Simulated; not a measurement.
# Pd3Cd3Ce3, PBE: a self-consistent calculation at fixed positions

Program: an electronic-structure code (development build), plane waves with its own PAW datasets. The cell is a known structure type with other elements put in, then strained and with its atoms displaced. It was generated, and needn't be a real material.

## Input

Lengths are in Å, energies in eV and positions fractional. Keys for the starting density, mixing and convergence are left out.

```yaml
crystal:
  lattice:
    - [7.426491, -7.4e-05, -0.100738]
    - [-3.71331, 6.677904, 0.199629]
    - [-0.050921, 0.087121, 3.777749]
  atoms:
    - { symbol: Pd, position: [0.994393, 0.99383, 0.489614] }
    - { symbol: Cd, position: [0.252125, 0.006653, 0.011792] }
    - { symbol: Cd, position: [0.770099, 0.761714, 0.974573] }
    - { symbol: Cd, position: [0.998787, 0.26215, 0.004835] }
    - { symbol: Pd, position: [0.347244, 0.679844, 0.998713] }
    - { symbol: Pd, position: [0.677827, 0.339297, 0.012465] }
    - { symbol: Ce, position: [0.572427, 0.976228, 0.492243] }
    - { symbol: Ce, position: [0.420039, 0.426407, 0.508649] }
    - { symbol: Ce, position: [0.006231, 0.593058, 0.494796] }
kpoints:
  mp_grid: { grid: [3, 3, 5], shift: [0.5, 0.5, 0.0] }
magnetization:
  spin_polarized: false
scf:
  occupations: { method: fermi_dirac }
  lower_state_search: "off"
hamiltonian:
  pseudopotentials: { kind: paw }
  xc: pbe
basis:
  ecutwfc: 420
```

## Result

- Free energy: -65413.0423 eV per cell, -7268.1158 eV per atom (its zero depends on the PAW datasets)
- Energy extrapolated to zero smearing: -65412.7415 eV per cell
- Valence electrons: 150
- k-points at the start of the run: 23
- Spin: not polarised

Electrons near each atom are the smooth valence density's integral over a sphere (radii in Å: Pd 1.40, Cd 1.40, Ce 1.40). The spheres may overlap, only waves up to 11 Å⁻¹ are summed, and the values aren't ionic charges.

| Atom | Electrons |
|---|---|
| Pd 1 | 17.51 |
| Cd 2 | 18.98 |
| Cd 3 | 19.05 |
| Cd 4 | 18.95 |
| Pd 5 | 17.52 |
| Pd 6 | 17.41 |
| Ce 7 | 9.44 |
| Ce 8 | 9.39 |
| Ce 9 | 9.42 |

Long-wave Fourier components of the smooth valence density, as its integral over the cell times exp(-iG·r), in electrons:

| h k l | d, Å | Re | Im |
|---|---|---|---|
| 0 1 0 | 6.673 | 11.7 | 3.29 |
| 1 0 0 | 6.490 | 12.6 | 1.11 |
| 1 -1 0 | 6.486 | 10.3 | 0.08 |
| 1 1 0 | 3.817 | 15.9 | -19.7 |
| 1 -2 0 | 3.814 | 19.3 | -20.0 |
| 0 0 1 | 3.774 | 40.4 | -1.18 |
| 2 -1 0 | 3.712 | 18.6 | 16.2 |
| 0 1 1 | 3.351 | -9.85 | -3.50 |
| 0 2 0 | 3.336 | -4.52 | 6.67 |
| 1 -1 -1 | 3.329 | -7.08 | -3.53 |
| 1 0 -1 | 3.265 | -3.12 | 1.55 |
| 1 0 1 | 3.260 | -7.26 | 0.05 |
| 2 0 0 | 3.245 | -2.08 | 6.78 |
| 2 -2 0 | 3.243 | -4.01 | -4.14 |

This state isn't known to be the ground state.
